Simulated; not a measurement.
# SrPdTe3, PBE: a self-consistent calculation at fixed positions

Program: an electronic-structure code (development build), plane waves with its own PAW datasets. The cell is a known structure type with other elements put in, at an estimated volume. It was generated, and needn't be a real material.

## Input

Lengths are in Å, energies in eV and positions fractional. Keys for the starting density, mixing and convergence are left out.

```yaml
crystal:
  lattice:
    - [0.0, 5.027919, 0.0]
    - [5.027919, 0.0, 0.0]
    - [2.513959, 2.513959, -5.893896]
  atoms:
    - { symbol: Sr, position: [0.0, 0.0, 0.0] }
    - { symbol: Pd, position: [0.642, 0.642, 0.716] }
    - { symbol: Te, position: [0.745, 0.245, 0.51] }
    - { symbol: Te, position: [0.245, 0.745, 0.51] }
    - { symbol: Te, position: [0.409, 0.409, 0.182] }
kpoints:
  mp_grid: { grid: [4, 4, 3], shift: [0.5, 0.5, 0.0] }
magnetization:
  spin_polarized: false
scf:
  occupations: { method: cold, width: 0.0116 }
  lower_state_search: "off"
hamiltonian:
  pseudopotentials: { kind: paw }
  xc: pbe
basis:
  ecutwfc: 420
```

## Result

- Free energy: -31458.9854 eV per cell, -6291.7971 eV per atom (its zero depends on the PAW datasets)
- Energy extrapolated to zero smearing: -31458.9854 eV per cell
- Valence electrons: 76
- k-points at the start of the run: 16
- Spin: not polarised

Electrons near each atom are the smooth valence density's integral over a sphere (radii in Å: Sr 1.40, Pd 1.40, Te 1.40). The spheres may overlap, only waves up to 11 Å⁻¹ are summed, and the values aren't ionic charges.

| Atom | Electrons |
|---|---|
| Sr 1 | 7.92 |
| Pd 2 | 17.24 |
| Te 3 | 14.03 |
| Te 4 | 14.03 |
| Te 5 | 14.08 |

Long-wave Fourier components of the smooth valence density, as its integral over the cell times exp(-iG·r), in electrons:

| h k l | d, Å | Re | Im |
|---|---|---|---|
| 0 0 1 | 5.894 | -17.3 | 4.94 |
| 0 1 0 | 4.625 | -13.1 | 4.81 |
| 0 1 1 | 4.625 | -13.1 | -4.81 |
| 1 0 0 | 4.625 | -13.1 | 4.81 |
| 1 0 1 | 4.625 | -13.1 | -4.81 |
| 1 1 1 | 3.555 | 7.85 | 0.00 |
| 1 -1 0 | 3.555 | 7.85 | 0.00 |
| 0 1 2 | 3.096 | 16.8 | 4.18 |
| 0 1 -1 | 3.096 | 16.8 | -4.17 |
| 1 0 2 | 3.096 | 16.8 | 4.18 |
| 1 0 -1 | 3.096 | 16.8 | -4.17 |
| 1 1 0 | 3.044 | 25.0 | -1.71 |
| 1 1 2 | 3.044 | 25.0 | 1.70 |
| 1 -1 1 | 3.044 | 25.0 | 1.71 |

This state isn't known to be the ground state.
